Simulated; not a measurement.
# HTe, a composed functional: a self-consistent calculation at fixed positions

Program: an electronic-structure code (development build), plane waves with its own PAW datasets. The cell is a known structure type with other elements put in, at an estimated volume. It was generated, and needn't be a real material.

## Input

Lengths are in Å, energies in eV and positions fractional. Keys for the starting density, mixing and convergence are left out.

```yaml
crystal:
  lattice:
    - [-2.704743, 2.876814, 0.0]
    - [2.704743, 0.0, 3.070394]
    - [2.704743, 2.876814, 0.0]
  atoms:
    - { symbol: H, position: [0.0, 0.0, 0.0] }
    - { symbol: Te, position: [0.5, 0.0, 0.5] }
kpoints:
  mp_grid: { grid: [5, 6, 5], shift: [0.0, 0.5, 0.0] }
magnetization:
  spin_polarized: false
scf:
  occupations: { method: fermi_dirac }
  lower_state_search: "off"
hamiltonian:
  pseudopotentials: { kind: paw }
  xc: { exchange: rpbe, correlation: pbe }
basis:
  ecutwfc: 420
```

## Result

- Free energy: -7002.3108 eV per cell, -3501.1554 eV per atom (its zero depends on the PAW datasets)
- Energy extrapolated to zero smearing: -7002.2803 eV per cell
- Valence electrons: 17
- k-points at the start of the run: 45
- Spin: not polarised

Electrons near each atom are the smooth valence density's integral over a sphere (radii in Å: H 0.66, Te 1.40). The spheres may overlap, only waves up to 11 Å⁻¹ are summed, and the values aren't ionic charges.

| Atom | Electrons |
|---|---|
| H 1 | 0.44 |
| Te 2 | 13.74 |

Long-wave Fourier components of the smooth valence density, as its integral over the cell times exp(-iG·r), in electrons:

| h k l | d, Å | Re | Im |
|---|---|---|---|
| 0 0 1 | 3.317 | -9.41 | 0.00 |
| 0 1 1 | 3.317 | -9.41 | 0.00 |
| 1 0 0 | 3.317 | -9.41 | 0.00 |
| 1 -1 0 | 3.317 | -9.41 | 0.00 |
| 0 1 0 | 3.070 | 10.0 | 0.00 |
| 1 0 1 | 2.877 | 9.52 | 0.00 |
| 1 -1 -1 | 2.705 | 9.00 | 0.00 |
| 1 1 1 | 2.099 | 6.73 | 0.00 |
| 1 -1 1 | 2.099 | 6.73 | 0.00 |
| 1 0 -1 | 2.030 | 6.45 | 0.00 |
| 1 -2 -1 | 2.030 | 6.45 | 0.00 |
| 0 1 2 | 1.971 | 6.22 | 0.00 |
| 2 -1 0 | 1.971 | 6.22 | 0.00 |
| 0 1 -1 | 1.817 | -4.99 | 0.00 |

This state isn't known to be the ground state.
